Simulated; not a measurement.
# MnKO3, HSE06: a self-consistent calculation at fixed positions

Program: an electronic-structure code (development build), plane waves with its own PAW datasets. The cell is a known structure type with other elements put in, at an estimated volume. It was generated, and needn't be a real material.

## Input

Lengths are in Å, energies in eV and positions fractional. Keys for the starting density, mixing and convergence are left out.

```yaml
crystal:
  lattice:
    - [-2.849131, 0.0, 2.860633]
    - [0.0, -3.971879, 0.0]
    - [2.849131, 0.0, 2.860633]
  atoms:
    - { symbol: Mn, position: [0.0, 0.0, 0.0], spin: 4.5 }
    - { symbol: K, position: [0.517, 0.5, 0.517] }
    - { symbol: O, position: [0.021, 0.5, 0.021] }
    - { symbol: O, position: [0.031, 0.0, 0.539] }
    - { symbol: O, position: [0.539, 0.0, 0.031] }
kpoints:
  mp_grid: { grid: [5, 5, 5], shift: [0, 0, 0] }
magnetization:
  spin_polarized: true
scf:
  occupations: { method: fermi_dirac }
hamiltonian:
  pseudopotentials: { kind: paw }
  xc: hse06
basis:
  ecutwfc: 420
```

## Result

- Free energy: -7135.9563 eV per cell, -1427.1913 eV per atom (its zero depends on the PAW datasets)
- Energy extrapolated to zero smearing: -7135.9429 eV per cell
- Valence electrons: 42
- k-points at the start of the run: 27
- Spin: collinear
- Total spin moment of the cell: about 2.0 μB

Electrons near each atom are the smooth valence density's integral over a sphere (radii in Å: Mn 1.40, K 1.40, O 0.95). The spheres may overlap, only waves up to 11 Å⁻¹ are summed, and the values aren't ionic charges. The spin moments are the program's own, from other spheres that don't overlap.

| Atom | Electrons | Spin moment, μB |
|---|---|---|
| Mn 1 | 14.94 | 3.04 |
| K 2 | 7.90 | 0.00 |
| O 3 | 5.52 | -0.64 |
| O 4 | 5.54 | -0.53 |
| O 5 | 5.61 | -0.23 |

Long-wave Fourier components of the smooth valence density, as its integral over the cell times exp(-iG·r), in electrons:

| h k l | d, Å | Re | Im |
|---|---|---|---|
| 0 0 1 | 4.037 | 10.6 | 0.27 |
| 1 0 0 | 4.037 | 10.5 | 0.29 |
| 0 1 0 | 3.972 | 10.5 | 0.00 |
| 1 0 1 | 2.861 | 10.9 | 1.61 |
| 1 0 -1 | 2.849 | 10.2 | 0.00 |
| 0 1 1 | 2.831 | 10.5 | 0.27 |
| 0 1 -1 | 2.831 | 10.5 | -0.27 |
| 1 1 0 | 2.831 | 10.3 | 0.32 |
| 1 -1 0 | 2.831 | 10.3 | 0.32 |
| 1 1 1 | 2.321 | -5.09 | 4.85 |
| 1 -1 1 | 2.321 | -5.09 | 4.85 |
| 1 1 -1 | 2.315 | -5.92 | 0.01 |
| 1 -1 -1 | 2.315 | -5.92 | 0.01 |
| 0 0 2 | 2.019 | 18.6 | -3.94 |

This state isn't known to be the ground state.
